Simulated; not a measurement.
# Ru3Ga3Ni6Sn2, PBE: a self-consistent calculation at fixed positions

Program: an electronic-structure code (development build), plane waves with its own PAW datasets. The cell is a stack of two films. It was generated, and needn't be a real material.

## Input

Lengths are in Å, energies in eV and positions fractional. Keys for the starting density, mixing and convergence are left out.

```yaml
crystal:
  lattice:
    - [3.415828, 0.004568, 0.00018]
    - [0.004568, 3.423588, 0.020011]
    - [0.000931, 0.103311, 17.839981]
  atoms:
    - { symbol: Ru, position: [0.84555, 0.068136, 0.033539] }
    - { symbol: Ru, position: [0.85701, 0.031324, 0.167051] }
    - { symbol: Ru, position: [0.8276, 0.043945, 0.304505] }
    - { symbol: Ga, position: [0.344446, 0.539464, 0.103176] }
    - { symbol: Ga, position: [0.337468, 0.531541, 0.236857] }
    - { symbol: Ga, position: [0.334992, 0.519696, 0.372311] }
    - { symbol: Ni, position: [0.443974, 0.18597, 0.505547] }
    - { symbol: Ni, position: [0.443277, 0.161959, 0.774031] }
    - { symbol: Ni, position: [0.937987, 0.193544, 0.64118] }
    - { symbol: Ni, position: [0.92472, 0.134641, 0.901857] }
    - { symbol: Ni, position: [0.446403, 0.649643, 0.64055] }
    - { symbol: Ni, position: [0.417821, 0.672546, 0.906524] }
    - { symbol: Sn, position: [0.953949, 0.670949, 0.504369] }
    - { symbol: Sn, position: [0.946709, 0.680961, 0.772716] }
kpoints:
  mp_grid: { grid: [5, 5, 1], shift: [0.0, 0.0, 0.0] }
magnetization:
  spin_polarized: false
scf:
  occupations: { method: fermi_dirac }
  lower_state_search: "off"
hamiltonian:
  pseudopotentials: { kind: paw }
  xc: pbe
basis:
  ecutwfc: 420
```

## Result

- Free energy: -76067.0864 eV per cell, -5433.3633 eV per atom (its zero depends on the PAW datasets)
- Energy extrapolated to zero smearing: -76066.8194 eV per cell
- Valence electrons: 223
- k-points at the start of the run: 13
- Spin: not polarised

Electrons near each atom are the smooth valence density's integral over a sphere (radii in Å: Ru 1.40, Ga 1.40, Ni 1.38, Sn 1.40). The spheres may overlap, only waves up to 11 Å⁻¹ are summed, and the values aren't ionic charges.

| Atom | Electrons |
|---|---|
| Ru 1 | 15.07 |
| Ru 2 | 15.44 |
| Ru 3 | 15.25 |
| Ga 4 | 12.30 |
| Ga 5 | 12.44 |
| Ga 6 | 12.15 |
| Ni 7 | 17.93 |
| Ni 8 | 17.91 |
| Ni 9 | 17.58 |
| Ni 10 | 17.72 |
| Ni 11 | 17.58 |
| Ni 12 | 17.47 |
| Sn 13 | 12.56 |
| Sn 14 | 12.54 |

Long-wave Fourier components of the smooth valence density, as its integral over the cell times exp(-iG·r), in electrons:

| h k l | d, Å | Re | Im |
|---|---|---|---|
| 0 0 1 | 17.839 | 0.22 | 18.5 |
| 0 0 2 | 8.919 | -7.91 | -5.94 |
| 0 0 3 | 5.946 | -8.12 | 16.6 |
| 0 0 4 | 4.460 | -9.32 | 1.57 |
| 0 0 5 | 3.568 | -27.6 | -1.85 |
| 0 1 0 | 3.423 | 6.63 | -13.5 |
| 1 0 0 | 3.416 | -7.56 | -2.23 |
| 0 1 1 | 3.369 | 16.9 | 8.64 |
| 1 0 1 | 3.355 | 11.2 | 4.44 |
| 0 1 -1 | 3.355 | 9.53 | 0.38 |
| 1 0 -1 | 3.355 | 9.81 | 14.1 |
| 0 1 2 | 3.209 | -1.12 | 0.24 |
| 1 0 2 | 3.190 | 6.52 | -2.59 |
| 1 0 -2 | 3.190 | -4.24 | 5.63 |

This state isn't known to be the ground state.
